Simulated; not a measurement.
# Zn8Sb8, PBE: a self-consistent calculation at fixed positions

Program: an electronic-structure code (development build), plane waves with its own PAW datasets. The cell is strained, with displaced atoms. It was generated, and needn't be a real material.

## Input

Lengths are in Å, energies in eV and positions fractional. Keys for the starting density, mixing and convergence are left out.

```yaml
crystal:
  lattice:
    - [6.321791, -0.075715, -0.012323]
    - [-0.09426, 7.847362, -0.013603]
    - [-0.016083, -0.01426, 7.939377]
  atoms:
    - { symbol: Zn, position: [0.411183, 0.114486, 0.879412] }
    - { symbol: Zn, position: [0.043653, 0.904448, 0.370152] }
    - { symbol: Zn, position: [0.9839, 0.377039, 0.141677] }
    - { symbol: Zn, position: [0.534246, 0.630888, 0.596879] }
    - { symbol: Zn, position: [0.5641, 0.885042, 0.132681] }
    - { symbol: Zn, position: [0.956819, 0.12196, 0.626608] }
    - { symbol: Zn, position: [0.067263, 0.613983, 0.886363] }
    - { symbol: Zn, position: [0.44881, 0.384565, 0.357768] }
    - { symbol: Sb, position: [0.117502, 0.076385, 0.120981] }
    - { symbol: Sb, position: [0.35706, 0.938259, 0.604309] }
    - { symbol: Sb, position: [0.630687, 0.447499, 0.892031] }
    - { symbol: Sb, position: [0.810491, 0.588284, 0.387264] }
    - { symbol: Sb, position: [0.87889, 0.913599, 0.878061] }
    - { symbol: Sb, position: [0.623308, 0.082786, 0.390243] }
    - { symbol: Sb, position: [0.362801, 0.605963, 0.120924] }
    - { symbol: Sb, position: [0.151392, 0.418435, 0.598975] }
kpoints:
  mp_grid: { grid: [3, 3, 3], shift: [0.0, 0.5, 0.5] }
magnetization:
  spin_polarized: false
scf:
  occupations: { method: fermi_dirac, width: 0.0205 }
  lower_state_search: "off"
hamiltonian:
  pseudopotentials: { kind: paw }
  xc: pbe
basis:
  ecutwfc: 420
```

## Result

- Free energy: -78427.0535 eV per cell, -4901.6908 eV per atom (its zero depends on the PAW datasets)
- Energy extrapolated to zero smearing: -78427.0535 eV per cell
- Valence electrons: 216
- k-points at the start of the run: 14
- Spin: not polarised

Electrons near each atom are the smooth valence density's integral over a sphere (radii in Å: Zn 1.40, Sb 1.40). The spheres may overlap, only waves up to 11 Å⁻¹ are summed, and the values aren't ionic charges.

| Atom | Electrons |
|---|---|
| Zn 1 | 11.10 |
| Zn 2 | 11.27 |
| Zn 3 | 11.12 |
| Zn 4 | 11.30 |
| Zn 5 | 11.26 |
| Zn 6 | 11.22 |
| Zn 7 | 11.17 |
| Zn 8 | 11.29 |
| Sb 9 | 13.29 |
| Sb 10 | 13.24 |
| Sb 11 | 13.04 |
| Sb 12 | 13.15 |
| Sb 13 | 13.17 |
| Sb 14 | 13.23 |
| Sb 15 | 13.27 |
| Sb 16 | 13.11 |

Long-wave Fourier components of the smooth valence density, as its integral over the cell times exp(-iG·r), in electrons:

| h k l | d, Å | Re | Im |
|---|---|---|---|
| 0 0 1 | 7.939 | -3.11 | -6.51 |
| 0 1 0 | 7.846 | 2.76 | 2.53 |
| 1 0 0 | 6.320 | -1.81 | -5.69 |
| 0 1 -1 | 5.591 | -1.11 | 2.05 |
| 0 1 1 | 5.571 | -1.55 | 4.49 |
| 1 -1 0 | 4.981 | 11.9 | 3.46 |
| 1 0 -1 | 4.955 | 2.18 | -5.92 |
| 1 0 1 | 4.935 | 9.04 | 0.39 |
| 1 1 0 | 4.865 | 0.83 | -6.62 |
| 1 -1 -1 | 4.221 | -5.54 | 0.00 |
| 1 -1 1 | 4.217 | 2.03 | -1.62 |
| 1 1 -1 | 4.158 | 1.91 | 3.92 |
| 1 1 1 | 4.138 | -1.20 | 1.71 |
| 0 0 2 | 3.970 | 13.3 | 0.88 |

This state isn't known to be the ground state.
